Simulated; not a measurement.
# TiS2Li, a composed functional: a self-consistent calculation at fixed positions

Program: an electronic-structure code (development build), plane waves with its own PAW datasets. The cell matches entry 1508368 of the Crystallography Open Database, at 0.988 times its volume per atom.

## Input

Lengths are in Å, energies in eV and positions fractional. Keys for the starting density, mixing and convergence are left out.

```yaml
crystal:
  lattice:
    - [3.394008, 0.0, 0.0]
    - [-1.697004, 2.939299, 0.0]
    - [0.0, 0.0, 5.675669]
  atoms:
    - { symbol: Ti, position: [0.0, 0.0, 0.0], spin: 1.0 }
    - { symbol: S, position: [0.3333, 0.6667, 0.25], spin: 0.0 }
    - { symbol: S, position: [0.6667, 0.3333, 0.75], spin: 0.0 }
    - { symbol: Li, position: [0.0, 0.0, 0.5], spin: 0.0 }
kpoints:
  mp_grid: { grid: [6, 6, 3], shift: [0, 0, 0] }
magnetization:
  spin_polarized: true
scf:
  occupations: { method: fermi_dirac, width: 0.0136 }
hamiltonian:
  pseudopotentials: { kind: paw }
  xc: { preset: r2scan0, exx: 0.318 }
basis:
  ecutwfc: 500
```

## Result

- Free energy: -4525.4236 eV per cell, -1131.3559 eV per atom (its zero depends on the PAW datasets)
- Energy extrapolated to zero smearing: -4525.4236 eV per cell
- Valence electrons: 27
- k-points at the start of the run: 34
- Spin: collinear
- Total spin moment of the cell: about 1.0 μB

Electrons near each atom are the smooth valence density's integral over a sphere (radii in Å: Ti 1.40, S 1.32, Li 1.40). The spheres may overlap, only waves up to 11 Å⁻¹ are summed, and the values aren't ionic charges. The spin moments are the program's own, from other spheres that don't overlap.

| Atom | Electrons | Spin moment, μB |
|---|---|---|
| Ti 1 | 11.13 | 0.77 |
| S 2 | 5.63 | 0.00 |
| S 3 | 5.63 | 0.00 |
| Li 4 | 3.24 | 0.00 |

Long-wave Fourier components of the smooth valence density, as its integral over the cell times exp(-iG·r), in electrons:

| h k l | d, Å | Re | Im |
|---|---|---|---|
| 0 0 1 | 5.676 | 7.58 | 0.00 |
| 1 0 0 | 2.939 | 6.41 | 0.00 |
| 0 1 0 | 2.939 | 6.41 | 0.00 |
| 1 -1 0 | 2.939 | 6.40 | 0.00 |
| 0 0 2 | 2.838 | 3.75 | 0.00 |
| 0 1 1 | 2.610 | 8.22 | 0.00 |
| 0 1 -1 | 2.610 | 1.16 | 0.00 |
| 1 0 1 | 2.610 | 1.16 | 0.00 |
| 1 0 -1 | 2.610 | 8.22 | 0.00 |
| 1 -1 1 | 2.610 | 8.22 | 0.00 |
| 1 -1 -1 | 2.610 | 1.16 | 0.00 |
| 1 0 2 | 2.042 | 7.14 | 0.00 |
| 1 0 -2 | 2.042 | 7.32 | 0.00 |
| 0 1 2 | 2.042 | 7.32 | 0.00 |

This state isn't known to be the ground state. A hybrid can settle in a wrong state on a partly filled d or f shell, so these values are doubtful.
